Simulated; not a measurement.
# Tm4Ge8Ni4, PBE: a self-consistent calculation at fixed positions

Program: an electronic-structure code (development build), plane waves with its own PAW datasets. The cell is a known structure type with other elements put in, then strained and with its atoms displaced. It was generated, and needn't be a real material.

## Input

Lengths are in Å, energies in eV and positions fractional. Keys for the starting density, mixing and convergence are left out.

```yaml
crystal:
  lattice:
    - [-0.087306, 8.607276, -0.045633]
    - [4.170471, -0.042607, 0.045997]
    - [1.953586, 4.324939, -7.963591]
  atoms:
    - { symbol: Tm, position: [0.694489, 0.165349, 0.57756] }
    - { symbol: Tm, position: [0.297778, 0.769947, 0.401465] }
    - { symbol: Tm, position: [0.271452, 0.942709, 0.001551] }
    - { symbol: Tm, position: [0.747517, 0.905524, 0.998924] }
    - { symbol: Ge, position: [0.3211, 0.216487, 0.640128] }
    - { symbol: Ge, position: [0.019842, 0.184126, 0.641184] }
    - { symbol: Ge, position: [0.646492, 0.850309, 0.403543] }
    - { symbol: Ge, position: [0.969598, 0.85734, 0.396623] }
    - { symbol: Ge, position: [0.904536, 0.404141, 0.169628] }
    - { symbol: Ge, position: [0.085451, 0.499707, 0.852071] }
    - { symbol: Ge, position: [0.550853, 0.539057, 0.859158] }
    - { symbol: Ge, position: [0.417394, 0.36482, 0.148514] }
    - { symbol: Ni, position: [0.617136, 0.381169, 0.313077] }
    - { symbol: Ni, position: [0.112349, 0.372423, 0.287383] }
    - { symbol: Ni, position: [0.391469, 0.61178, 0.72621] }
    - { symbol: Ni, position: [0.904, 0.618615, 0.688728] }
kpoints:
  mp_grid: { grid: [3, 5, 3], shift: [0.0, 0.0, 0.5] }
magnetization:
  spin_polarized: false
scf:
  occupations: { method: fermi_dirac }
  lower_state_search: "off"
hamiltonian:
  pseudopotentials: { kind: paw }
  xc: pbe
basis:
  ecutwfc: 420
```

## Result

- Free energy: -109371.1829 eV per cell, -6835.6989 eV per atom (its zero depends on the PAW datasets)
- Energy extrapolated to zero smearing: -109370.3990 eV per cell
- Valence electrons: 276
- k-points at the start of the run: 23
- Spin: not polarised

Electrons near each atom are the smooth valence density's integral over a sphere (radii in Å: Tm 1.40, Ge 1.40, Ni 1.38). The spheres may overlap, only waves up to 11 Å⁻¹ are summed, and the values aren't ionic charges.

| Atom | Electrons |
|---|---|
| Tm 1 | 21.16 |
| Tm 2 | 20.94 |
| Tm 3 | 20.91 |
| Tm 4 | 20.83 |
| Ge 5 | 13.25 |
| Ge 6 | 13.28 |
| Ge 7 | 13.29 |
| Ge 8 | 13.18 |
| Ge 9 | 13.11 |
| Ge 10 | 13.04 |
| Ge 11 | 13.29 |
| Ge 12 | 13.22 |
| Ni 13 | 17.97 |
| Ni 14 | 17.89 |
| Ni 15 | 18.13 |
| Ni 16 | 17.99 |

Long-wave Fourier components of the smooth valence density, as its integral over the cell times exp(-iG·r), in electrons:

| h k l | d, Å | Re | Im |
|---|---|---|---|
| 0 0 1 | 7.962 | -20.8 | 1.39 |
| 1 0 1 | 7.604 | -3.06 | -7.81 |
| 1 0 0 | 7.538 | -5.26 | -3.03 |
| 1 0 2 | 4.539 | -0.73 | 4.44 |
| 1 0 -1 | 4.497 | -4.67 | -8.41 |
| 2 0 1 | 4.303 | -32.9 | 19.1 |
| 0 1 0 | 4.055 | -19.5 | 2.47 |
| 0 1 1 | 4.012 | -12.4 | 5.31 |
| 0 0 2 | 3.981 | -9.60 | 5.52 |
| 2 0 2 | 3.802 | -5.87 | -3.90 |
| 1 -1 0 | 3.782 | -7.22 | 13.0 |
| 2 0 0 | 3.769 | -16.4 | 4.55 |
| 1 1 1 | 3.723 | -21.0 | -14.5 |
| 1 -1 1 | 3.449 | 7.81 | 3.29 |

This state isn't known to be the ground state.
